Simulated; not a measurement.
# Na4Sr2Ge8, a composed functional: a self-consistent calculation at fixed positions

Program: an electronic-structure code (development build), plane waves with its own PAW datasets. The cell is a known structure type with other elements put in, at an estimated volume. It was generated, and needn't be a real material.

## Input

Lengths are in Å, energies in eV and positions fractional. Keys for the starting density, mixing and convergence are left out.

```yaml
crystal:
  lattice:
    - [0.0, 6.338587, 0.0]
    - [8.991717, -3.169294, 0.0]
    - [0.432003, 0.0, -6.280303]
  atoms:
    - { symbol: Na, position: [0.1994, 0.5962, 0.1999] }
    - { symbol: Na, position: [0.6032, 0.4038, 0.3001] }
    - { symbol: Na, position: [0.8006, 0.4038, 0.8001] }
    - { symbol: Na, position: [0.3968, 0.5962, 0.6999] }
    - { symbol: Sr, position: [0.7786, 0.0, 0.75] }
    - { symbol: Sr, position: [0.2214, 0.0, 0.25] }
    - { symbol: Ge, position: [0.21534, 0.8451, 0.77201] }
    - { symbol: Ge, position: [0.37024, 0.1549, 0.72799] }
    - { symbol: Ge, position: [0.78466, 0.1549, 0.22799] }
    - { symbol: Ge, position: [0.62976, 0.8451, 0.27201] }
    - { symbol: Ge, position: [0.82875, 0.69582, 0.01422] }
    - { symbol: Ge, position: [0.13293, 0.30418, 0.48578] }
    - { symbol: Ge, position: [0.17125, 0.30418, 0.98578] }
    - { symbol: Ge, position: [0.86707, 0.69582, 0.51422] }
kpoints:
  mp_grid: { grid: [3, 2, 3], shift: [0.5, 0.0, 0.5] }
magnetization:
  spin_polarized: false
scf:
  occupations: { method: fermi_dirac }
  lower_state_search: "off"
hamiltonian:
  pseudopotentials: { kind: paw }
  xc: { exchange: { pbe: 0.43, b88: 0.57 }, correlation: pbesol }
basis:
  ecutwfc: 420
```

## Result

- Free energy: -47532.8840 eV per cell, -3395.2060 eV per atom (its zero depends on the PAW datasets)
- Energy extrapolated to zero smearing: -47532.7941 eV per cell
- Valence electrons: 168
- k-points at the start of the run: 10
- Spin: not polarised

Electrons near each atom are the smooth valence density's integral over a sphere (radii in Å: Na 1.40, Sr 1.40, Ge 1.40). The spheres may overlap, only waves up to 11 Å⁻¹ are summed, and the values aren't ionic charges.

| Atom | Electrons |
|---|---|
| Na 1 | 8.28 |
| Na 2 | 8.28 |
| Na 3 | 8.28 |
| Na 4 | 8.28 |
| Sr 5 | 7.98 |
| Sr 6 | 7.98 |
| Ge 7 | 12.75 |
| Ge 8 | 12.75 |
| Ge 9 | 12.75 |
| Ge 10 | 12.75 |
| Ge 11 | 12.73 |
| Ge 12 | 12.73 |
| Ge 13 | 12.73 |
| Ge 14 | 12.73 |

Long-wave Fourier components of the smooth valence density, as its integral over the cell times exp(-iG·r), in electrons:

| h k l | d, Å | Re | Im |
|---|---|---|---|
| 0 1 0 | 8.970 | 1.89 | 0.00 |
| 1 0 0 | 5.977 | 11.9 | 0.00 |
| 1 -1 0 | 5.977 | 11.9 | 0.00 |
| 0 2 0 | 4.485 | -29.2 | 0.00 |
| 1 -1 -1 | 4.380 | -24.9 | 0.00 |
| 1 0 1 | 4.380 | 24.9 | 0.00 |
| 1 -2 0 | 4.350 | -23.7 | 0.00 |
| 1 1 0 | 4.350 | -23.7 | 0.00 |
| 1 0 -1 | 4.281 | -17.8 | 0.00 |
| 1 -1 1 | 4.281 | 17.8 | 0.00 |
| 1 1 1 | 3.663 | 6.59 | 0.00 |
| 1 -2 -1 | 3.663 | -6.59 | 0.00 |
| 1 1 -1 | 3.495 | -4.62 | 0.00 |
| 1 -2 1 | 3.495 | 4.62 | 0.00 |

This state isn't known to be the ground state.
